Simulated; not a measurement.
# V4Zr2, PBE with spin-orbit coupling: a self-consistent calculation at fixed positions

Program: an electronic-structure code (development build), plane waves with its own PAW datasets. The cell is strained, with displaced atoms. It was generated, and needn't be a real material.

## Input

Lengths are in Å, energies in eV and positions fractional. Keys for the starting density, mixing and convergence are left out.

```yaml
crystal:
  lattice:
    - [0.008445, 3.67918, 3.657128]
    - [3.676909, -0.04108, 3.706653]
    - [3.718944, 3.770739, -0.083115]
  atoms:
    - { symbol: V, position: [0.620056, 0.602923, 0.625819], spin: 2, spin_axis: [0.70211, 0.71189, -0.01569] }
    - { symbol: V, position: [0.091596, 0.642876, 0.608794], spin: 2, spin_axis: [0.70211, 0.71189, -0.01569] }
    - { symbol: V, position: [0.610252, 0.671502, 0.158407], spin: 2, spin_axis: [0.70211, 0.71189, -0.01569] }
    - { symbol: V, position: [0.630184, 0.108759, 0.64722], spin: 2, spin_axis: [0.70211, 0.71189, -0.01569] }
    - { symbol: Zr, position: [0.025065, 0.005945, 0.972656] }
    - { symbol: Zr, position: [0.256136, 0.248482, 0.263243] }
kpoints:
  mp_grid: { grid: [4, 4, 4], shift: [0.0, 0.5, 0.0] }
magnetization:
  noncollinear: true
  spin_orbit: true
scf:
  occupations: { method: methfessel_paxton, width: 0.1707 }
hamiltonian:
  pseudopotentials: { kind: paw_fr }
  xc: pbe
basis:
  ecutwfc: 420
```

## Result

- Free energy: -20018.6615 eV per cell, -3336.4436 eV per atom (its zero depends on the PAW datasets)
- Energy extrapolated to zero smearing: -20018.6610 eV per cell
- Valence electrons: 76
- k-points at the start of the run: 64
- Spin: spinor wavefunctions, with every site's spin moment under 0.01 μB

Electrons near each atom are the smooth valence density's integral over a sphere (radii in Å: V 1.40, Zr 1.40). The spheres may overlap, only waves up to 11 Å⁻¹ are summed, and the values aren't ionic charges.

| Atom | Electrons |
|---|---|
| V 1 | 12.45 |
| V 2 | 12.38 |
| V 3 | 12.39 |
| V 4 | 12.38 |
| Zr 5 | 10.07 |
| Zr 6 | 10.08 |

Long-wave Fourier components of the smooth valence density, as its integral over the cell times exp(-iG·r), in electrons:

| h k l | d, Å | Re | Im |
|---|---|---|---|
| 0 0 1 | 4.379 | -8.42 | 6.59 |
| 0 1 0 | 4.314 | -3.14 | 8.28 |
| 1 1 1 | 4.252 | -7.87 | -2.68 |
| 1 0 0 | 4.239 | -5.96 | 5.97 |
| 1 0 1 | 3.744 | -3.22 | 0.62 |
| 1 1 0 | 3.722 | -2.03 | -0.97 |
| 0 1 1 | 3.693 | 6.16 | 0.42 |
| 0 1 -1 | 2.687 | 10.1 | -2.35 |
| 1 1 2 | 2.647 | 10.9 | 3.59 |
| 1 0 -1 | 2.633 | 10.1 | -3.38 |
| 1 -1 0 | 2.612 | 9.72 | -0.17 |
| 1 2 1 | 2.610 | 8.37 | -7.44 |
| 2 1 1 | 2.594 | 9.98 | -9.07 |
| 1 0 2 | 2.286 | 18.6 | 9.19 |

This state isn't known to be the ground state.
